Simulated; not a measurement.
# PrReO6Ba2, PBE: a self-consistent calculation at fixed positions

Program: an electronic-structure code (development build), plane waves with its own PAW datasets. The cell is a known structure type with other elements put in, then strained and with its atoms displaced. It was generated, and needn't be a real material.

## Input

Lengths are in Å, energies in eV and positions fractional. Keys for the starting density, mixing and convergence are left out.

```yaml
crystal:
  lattice:
    - [0.048246, 4.299941, 4.323232]
    - [4.333994, 0.004458, 4.367019]
    - [4.325618, 4.335353, 0.012833]
  atoms:
    - { symbol: Pr, position: [0.498935, 0.486933, 0.510463] }
    - { symbol: Re, position: [0.014318, 0.000263, 0.003596] }
    - { symbol: O, position: [0.764839, 0.265891, 0.232993] }
    - { symbol: O, position: [0.236361, 0.773518, 0.24193] }
    - { symbol: O, position: [0.246266, 0.74281, 0.768976] }
    - { symbol: O, position: [0.725363, 0.272073, 0.753783] }
    - { symbol: O, position: [0.246898, 0.255311, 0.74611] }
    - { symbol: O, position: [0.755574, 0.737688, 0.253521] }
    - { symbol: Ba, position: [0.257072, 0.248893, 0.248769] }
    - { symbol: Ba, position: [0.770806, 0.74276, 0.734011] }
kpoints:
  mp_grid: { grid: [4, 4, 4], shift: [0.0, 0.5, 0.0] }
magnetization:
  spin_polarized: false
scf:
  occupations: { method: fermi_dirac }
  lower_state_search: "off"
hamiltonian:
  pseudopotentials: { kind: paw }
  xc: pbe
basis:
  ecutwfc: 420
```

## Result

- Free energy: -33115.3141 eV per cell, -3311.5314 eV per atom (its zero depends on the PAW datasets)
- Energy extrapolated to zero smearing: -33115.1461 eV per cell
- Valence electrons: 84
- k-points at the start of the run: 32
- Spin: not polarised

Electrons near each atom are the smooth valence density's integral over a sphere (radii in Å: Pr 1.40, Re 1.40, O 0.95, Ba 1.40). The spheres may overlap, only waves up to 11 Å⁻¹ are summed, and the values aren't ionic charges.

| Atom | Electrons |
|---|---|
| Pr 1 | 11.02 |
| Re 2 | 13.50 |
| O 3 | 5.64 |
| O 4 | 5.65 |
| O 5 | 5.62 |
| O 6 | 5.66 |
| O 7 | 5.67 |
| O 8 | 5.59 |
| Ba 9 | 7.33 |
| Ba 10 | 7.33 |

Long-wave Fourier components of the smooth valence density, as its integral over the cell times exp(-iG·r), in electrons:

| h k l | d, Å | Re | Im |
|---|---|---|---|
| 1 1 1 | 5.013 | 2.34 | -1.46 |
| 0 1 0 | 5.006 | 0.80 | -0.75 |
| 0 0 1 | 4.994 | 3.23 | 0.29 |
| 1 0 0 | 4.939 | 3.47 | -1.16 |
| 1 1 0 | 4.338 | 18.3 | -0.60 |
| 1 0 1 | 4.315 | 18.5 | -3.25 |
| 0 1 1 | 4.305 | 18.4 | -1.82 |
| 1 2 1 | 3.076 | 12.0 | -1.07 |
| 0 1 -1 | 3.071 | 12.0 | 1.89 |
| 1 1 2 | 3.062 | 11.9 | -0.25 |
| 2 1 1 | 3.048 | 11.6 | -4.19 |
| 1 0 -1 | 3.036 | 11.6 | 0.19 |
| 1 -1 0 | 3.034 | 11.9 | -4.53 |
| 1 2 0 | 2.626 | 1.86 | -1.33 |

This state isn't known to be the ground state.
